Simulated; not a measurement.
# Ca2Br4Se8, r2SCAN: a self-consistent calculation at fixed positions

Program: an electronic-structure code (development build), plane waves with its own PAW datasets. The cell is a known structure type with other elements put in, then strained and with its atoms displaced. It was generated, and needn't be a real material.

## Input

Lengths are in Å, energies in eV and positions fractional. Keys for the starting density, mixing and convergence are left out.

```yaml
crystal:
  lattice:
    - [7.346546, -0.082782, 0.219322]
    - [3.764079, -7.570039, 0.159698]
    - [-0.219211, 0.045593, -6.999868]
  atoms:
    - { symbol: Ca, position: [0.259816, 0.485435, 0.778551] }
    - { symbol: Ca, position: [0.757374, 0.52062, 0.225726] }
    - { symbol: Br, position: [0.604865, 0.811202, 0.772591] }
    - { symbol: Br, position: [0.920949, 0.140998, 0.73331] }
    - { symbol: Br, position: [0.397224, 0.16066, 0.230481] }
    - { symbol: Br, position: [0.087729, 0.852957, 0.230748] }
    - { symbol: Se, position: [0.466417, 0.715, 0.920076] }
    - { symbol: Se, position: [0.040091, 0.289151, 0.898083] }
    - { symbol: Se, position: [0.673251, 0.288492, 0.599038] }
    - { symbol: Se, position: [0.795035, 0.697151, 0.576455] }
    - { symbol: Se, position: [0.511128, 0.313164, 0.085692] }
    - { symbol: Se, position: [0.995478, 0.684935, 0.055174] }
    - { symbol: Se, position: [0.330204, 0.715622, 0.434179] }
    - { symbol: Se, position: [0.191774, 0.311658, 0.405766] }
kpoints:
  mp_grid: { grid: [3, 3, 3], shift: [0.0, 0.5, 0.0] }
magnetization:
  spin_polarized: false
scf:
  occupations: { method: fermi_dirac }
  lower_state_search: "off"
hamiltonian:
  pseudopotentials: { kind: paw }
  xc: r2scan
basis:
  ecutwfc: 500
```

## Result

- Free energy: -58631.3846 eV per cell, -4187.9560 eV per atom (its zero depends on the PAW datasets)
- Energy extrapolated to zero smearing: -58631.3841 eV per cell
- Valence electrons: 176
- k-points at the start of the run: 14
- Spin: not polarised

Electrons near each atom are the smooth valence density's integral over a sphere (radii in Å: Ca 1.40, Br 1.40, Se 1.40). The spheres may overlap, only waves up to 11 Å⁻¹ are summed, and the values aren't ionic charges.

| Atom | Electrons |
|---|---|
| Ca 1 | 8.48 |
| Ca 2 | 8.38 |
| Br 3 | 7.36 |
| Br 4 | 7.06 |
| Br 5 | 6.87 |
| Br 6 | 6.50 |
| Se 7 | 15.63 |
| Se 8 | 15.33 |
| Se 9 | 15.66 |
| Se 10 | 15.62 |
| Se 11 | 15.29 |
| Se 12 | 15.28 |
| Se 13 | 15.22 |
| Se 14 | 15.57 |

Long-wave Fourier components of the smooth valence density, as its integral over the cell times exp(-iG·r), in electrons:

| h k l | d, Å | Re | Im |
|---|---|---|---|
| 0 1 0 | 7.527 | -40.5 | 1.27 |
| 0 0 1 | 6.990 | 4.95 | 4.58 |
| 1 1 0 | 6.653 | -2.88 | -1.65 |
| 1 0 0 | 6.535 | -3.97 | -4.96 |
| 0 1 -1 | 5.153 | -3.43 | 0.00 |
| 0 1 1 | 5.091 | -3.21 | 1.27 |
| 1 1 -1 | 4.972 | -14.5 | 0.57 |
| 1 0 -1 | 4.895 | 19.4 | -5.90 |
| 1 1 1 | 4.680 | 12.1 | 6.09 |
| 1 0 1 | 4.661 | -13.4 | -3.37 |
| 1 2 0 | 4.186 | 16.6 | -3.46 |
| 1 -1 0 | 4.098 | 4.39 | 2.69 |
| 0 2 0 | 3.763 | -73.1 | 0.71 |
| 2 1 0 | 3.667 | -23.9 | 0.08 |

This state isn't known to be the ground state.
